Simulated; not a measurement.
# Mo2Cl6V, a composed functional: a self-consistent calculation at fixed positions

Program: an electronic-structure code (development build), plane waves with its own PAW datasets. The cell is a crystal's, with a point defect. It was generated, and needn't be a real material.

## Input

Lengths are in Å, energies in eV and positions fractional. Keys for the starting density, mixing and convergence are left out.

```yaml
crystal:
  lattice:
    - [2.990019, 4.948806, -0.023175]
    - [3.111342, -5.02465, -0.027898]
    - [4.187612, -0.054333, -6.019213]
  atoms:
    - { symbol: Mo, position: [0.141086, 0.841208, 0.986575] }
    - { symbol: Mo, position: [0.831239, 0.11067, 0.028044] }
    - { symbol: Cl, position: [0.647244, 0.340935, 0.794942] }
    - { symbol: Cl, position: [0.671777, 0.360916, 0.202701] }
    - { symbol: Cl, position: [0.278107, 0.639429, 0.246121] }
    - { symbol: Cl, position: [0.27731, 0.635184, 0.770618] }
    - { symbol: Cl, position: [0.952544, 0.000307, 0.745812] }
    - { symbol: Cl, position: [0.983442, 0.985926, 0.288073] }
    - { symbol: V, position: [0.534085, 0.517803, 0.474929] }
kpoints:
  mp_grid: { grid: [4, 4, 3], shift: [0.5, 0.5, 0.0] }
magnetization:
  spin_polarized: false
scf:
  occupations: { method: fermi_dirac, width: 0.0825 }
  lower_state_search: "off"
hamiltonian:
  pseudopotentials: { kind: paw }
  xc: { exchange: { rpbe: 0.57, rpw86: 0.43 }, correlation: pbe }
basis:
  ecutwfc: 420
```

## Result

- Free energy: -19412.5312 eV per cell, -2156.9479 eV per atom (its zero depends on the PAW datasets)
- Energy extrapolated to zero smearing: -19412.3973 eV per cell
- Valence electrons: 83
- k-points at the start of the run: 24
- Spin: not polarised

Electrons near each atom are the smooth valence density's integral over a sphere (radii in Å: Mo 1.40, Cl 1.28, V 1.40). The spheres may overlap, only waves up to 11 Å⁻¹ are summed, and the values aren't ionic charges.

| Atom | Electrons |
|---|---|
| Mo 1 | 12.62 |
| Mo 2 | 12.64 |
| Cl 3 | 6.28 |
| Cl 4 | 6.36 |
| Cl 5 | 6.30 |
| Cl 6 | 6.33 |
| Cl 7 | 6.32 |
| Cl 8 | 6.35 |
| V 9 | 11.86 |

Long-wave Fourier components of the smooth valence density, as its integral over the cell times exp(-iG·r), in electrons:

| h k l | d, Å | Re | Im |
|---|---|---|---|
| 0 0 1 | 5.984 | 14.9 | -2.71 |
| 0 1 1 | 5.082 | 20.3 | 0.43 |
| 1 -1 0 | 4.986 | 5.13 | -0.81 |
| 1 0 1 | 4.978 | 21.3 | 0.90 |
| 0 1 0 | 4.490 | 0.86 | 3.29 |
| 1 0 0 | 4.420 | 4.27 | 3.78 |
| 1 -1 -1 | 3.832 | -17.4 | 0.53 |
| 1 -1 1 | 3.829 | -15.4 | -2.08 |
| 0 1 2 | 3.457 | -0.15 | -0.91 |
| 1 0 2 | 3.423 | 2.78 | 0.84 |
| 0 0 2 | 2.992 | 3.48 | 3.31 |
| 1 1 1 | 2.992 | 7.09 | 4.38 |
| 0 1 -1 | 2.932 | 15.9 | -1.60 |
| 1 -2 -1 | 2.917 | -3.51 | 1.65 |

This state isn't known to be the ground state.
